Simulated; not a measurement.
# OH2, LC-ωPBE: a self-consistent calculation at fixed positions

Program: an electronic-structure code (development build), plane waves with its own PAW datasets. The system is an isolated atom, molecule or cluster in a periodic box.

## Input

Lengths are in Å, energies in eV and positions fractional. Keys for the starting density, mixing and convergence are left out.

```yaml
crystal:
  lattice:
    - [9.222607, 0.0, 0.0]
    - [0.0, 8.967624, 0.0]
    - [0.0, 0.0, 8.485634]
  atoms:
    - { symbol: O, position: [0.533574195, 0.545503344, 0.475032761] }
    - { symbol: H, position: [0.437073191, 0.550499221, 0.524967239] }
    - { symbol: H, position: [0.562926809, 0.449500779, 0.487778615] }
kpoints:
  mp_grid: { grid: [1, 1, 1], shift: [0, 0, 0] }
magnetization:
  spin_polarized: false
scf:
  occupations: { method: fermi_dirac }
hamiltonian:
  pseudopotentials: { kind: paw }
  xc: lc_wpbe
basis:
  ecutwfc: 420
```

## Result

- Free energy: -600.2896 eV per cell, -200.0965 eV per atom (its zero depends on the PAW datasets)
- Valence electrons: 8
- k-points at the start of the run: 1
- Spin: not polarised

Electrons near each atom are the smooth valence density's integral over a sphere (radii in Å: O 0.95, H 0.66). The spheres may overlap, only waves up to 11 Å⁻¹ are summed, and the values aren't ionic charges.

| Atom | Electrons |
|---|---|
| O 1 | 6.02 |
| H 2 | 1.00 |
| H 3 | 1.22 |

Long-wave Fourier components of the smooth valence density, as its integral over the cell times exp(-iG·r), in electrons:

| h k l | d, Å | Re | Im |
|---|---|---|---|
| 1 0 0 | 9.223 | -7.45 | 1.34 |
| 0 1 0 | 8.968 | -7.34 | 1.81 |
| 0 0 1 | 8.486 | -7.50 | -0.94 |
| 1 1 0 | 6.429 | 6.59 | -2.92 |
| 1 -1 0 | 6.429 | 7.09 | 0.46 |
| 1 0 1 | 6.245 | 7.22 | -0.37 |
| 1 0 -1 | 6.245 | 6.77 | -2.15 |
| 0 1 1 | 6.164 | 7.11 | -0.83 |
| 0 1 -1 | 6.164 | 6.67 | -2.55 |
| 1 1 1 | 5.125 | -6.61 | 1.98 |
| 1 1 -1 | 5.125 | -5.78 | 3.50 |
| 1 -1 1 | 5.125 | -6.66 | -1.30 |
| 1 -1 -1 | 5.125 | -6.67 | 0.44 |
| 2 0 0 | 4.611 | 6.01 | -2.32 |

This state isn't known to be the ground state.
